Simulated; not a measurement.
# Sr3As3Na3, HSE06: a self-consistent calculation at fixed positions

Program: an electronic-structure code (development build), plane waves with its own PAW datasets. The cell is strained, with displaced atoms. It was generated, and needn't be a real material.

## Input

Lengths are in Å, energies in eV and positions fractional. Keys for the starting density, mixing and convergence are left out.

```yaml
crystal:
  lattice:
    - [3.822042, 6.506196, 0.068411]
    - [-4.097053, 6.664974, 0.13146]
    - [-0.036925, 0.067581, 4.631897]
  atoms:
    - { symbol: Sr, position: [0.57609, 0.440231, 0.450156] }
    - { symbol: Sr, position: [0.420414, 0.008472, 0.545929] }
    - { symbol: Sr, position: [0.045407, 0.581184, 0.482945] }
    - { symbol: As, position: [0.997379, 0.003702, 0.569393] }
    - { symbol: As, position: [0.339855, 0.341711, 0.969332] }
    - { symbol: As, position: [0.718216, 0.657669, 0.980823] }
    - { symbol: Na, position: [0.234792, 0.696819, 0.957119] }
    - { symbol: Na, position: [0.780026, 0.991089, 0.946084] }
    - { symbol: Na, position: [0.024367, 0.223309, 0.021823] }
kpoints:
  mp_grid: { grid: [2, 2, 2], shift: [0, 0, 0] }
magnetization:
  spin_polarized: false
scf:
  occupations: { method: fermi_dirac }
hamiltonian:
  pseudopotentials: { kind: paw }
  xc: hse06
basis:
  ecutwfc: 420
```

## Result

The hybrid ran on the mesh above. Its free energy and density were then corrected to a 3×3×4 mesh, by adding the change that a PBE run showed between the two meshes.

- Free energy: -29678.6558 eV per cell, -3297.6284 eV per atom (its zero depends on the PAW datasets)
- Valence electrons: 102
- k-points at the start of the run: 8
- Spin: not polarised

Electrons near each atom are the smooth valence density's integral over a sphere (radii in Å: Sr 1.40, As 1.40, Na 1.40). The spheres may overlap, only waves up to 11 Å⁻¹ are summed, and the values aren't ionic charges.

| Atom | Electrons |
|---|---|
| Sr 1 | 8.01 |
| Sr 2 | 7.99 |
| Sr 3 | 8.06 |
| As 4 | 14.10 |
| As 5 | 14.17 |
| As 6 | 14.02 |
| Na 7 | 8.49 |
| Na 8 | 8.51 |
| Na 9 | 8.36 |

Long-wave Fourier components of the smooth valence density, as the integral over the cell of the density times exp(-iG·r), in electrons:

| h k l | d, Å | Re | Im |
|---|---|---|---|
| 0 1 0 | 6.906 | -0.99 | 0.36 |
| 1 0 0 | 6.663 | 7.67 | -1.64 |
| 1 1 0 | 6.579 | 1.97 | 7.54 |
| 0 0 1 | 4.630 | 16.2 | 12.0 |
| 1 -1 0 | 3.957 | 25.0 | 2.87 |
| 1 2 0 | 3.904 | 13.9 | -3.09 |
| 0 1 1 | 3.897 | -15.4 | 8.21 |
| 1 1 1 | 3.840 | -17.0 | 5.90 |
| 1 0 1 | 3.806 | -4.47 | 4.59 |
| 1 0 -1 | 3.798 | -7.06 | -0.74 |
| 0 1 -1 | 3.796 | -10.5 | -8.73 |
| 2 1 0 | 3.772 | 24.4 | -6.03 |
| 1 1 -1 | 3.735 | -8.30 | 1.44 |
| 0 2 0 | 3.453 | 9.11 | -7.78 |

This state isn't known to be the ground state.
